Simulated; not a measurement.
# Zn2C2O6, a composed functional: a self-consistent calculation at fixed positions

Program: an electronic-structure code (development build), plane waves with its own PAW datasets. The cell is a known structure type with other elements put in, at an estimated volume. It was generated, and needn't be a real material.

## Input

Lengths are in Å, energies in eV and positions fractional. Keys for the starting density, mixing and convergence are left out.

```yaml
crystal:
  lattice:
    - [1.849581, -4.213477, 0.0]
    - [1.849581, -1.700776, -3.854954]
    - [3.87449, 1.700776, 3.854954]
  atoms:
    - { symbol: Zn, position: [0.0, 0.0, 0.0] }
    - { symbol: Zn, position: [0.5, 0.0, 0.5] }
    - { symbol: C, position: [0.75, 0.5, 0.75] }
    - { symbol: C, position: [0.25, 0.5, 0.25] }
    - { symbol: O, position: [0.25, 0.5, 0.75] }
    - { symbol: O, position: [0.25, 0.0, 0.75] }
    - { symbol: O, position: [0.75, 0.0, 0.75] }
    - { symbol: O, position: [0.75, 0.5, 0.25] }
    - { symbol: O, position: [0.75, 0.0, 0.25] }
    - { symbol: O, position: [0.25, 0.0, 0.25] }
kpoints:
  mp_grid: { grid: [3, 3, 2], shift: [0, 0, 0] }
magnetization:
  spin_polarized: false
scf:
  occupations: { method: cold, width: 0.0663 }
hamiltonian:
  pseudopotentials: { kind: paw }
  xc: { exchange: pbesol, correlation: pbesol, exx: { coeff: 0.378 } }
basis:
  ecutwfc: 420
```

## Result

The hybrid ran on the mesh above. Its free energy and density were then corrected to a 5×5×4 mesh, by adding the change that a PBEsol run showed between the two meshes.

- Free energy: -10435.4503 eV per cell, -1043.5450 eV per atom (its zero depends on the PAW datasets)
- Valence electrons: 68
- k-points at the start of the run: 8
- Spin: not polarised

Electrons near each atom are the smooth valence density's integral over a sphere (radii in Å: Zn 1.40, C 1.06, O 0.95). The spheres may overlap, only waves up to 11 Å⁻¹ are summed, and the values aren't ionic charges.

| Atom | Electrons |
|---|---|
| Zn 1 | 13.62 |
| Zn 2 | 13.62 |
| C 3 | 2.56 |
| C 4 | 2.56 |
| O 5 | 5.57 |
| O 6 | 5.58 |
| O 7 | 5.58 |
| O 8 | 5.57 |
| O 9 | 5.58 |
| O 10 | 5.58 |

Long-wave Fourier components of the smooth valence density, as the integral over the cell of the density times exp(-iG·r), in electrons:

| h k l | d, Å | Re | Im |
|---|---|---|---|
| 0 1 0 | 3.530 | 23.3 | 0.00 |
| 1 0 1 | 3.530 | 23.2 | 0.00 |
| 1 1 -1 | 3.530 | 23.2 | 0.00 |
| 1 0 -1 | 2.751 | 11.0 | 0.00 |
| 1 1 1 | 2.751 | 11.0 | 0.00 |
| 0 1 -2 | 2.751 | 10.9 | 0.00 |
| 0 0 2 | 2.535 | -10.8 | 0.00 |
| 1 2 -1 | 2.301 | 9.33 | 0.00 |
| 2 1 0 | 2.301 | 9.33 | 0.00 |
| 1 -1 1 | 2.301 | 9.33 | 0.00 |
| 0 2 -2 | 1.927 | -6.01 | 0.00 |
| 2 0 0 | 1.927 | -5.99 | 0.00 |
| 2 2 0 | 1.927 | -5.99 | 0.00 |
| 0 2 0 | 1.765 | 27.6 | 0.00 |

This state isn't known to be the ground state.
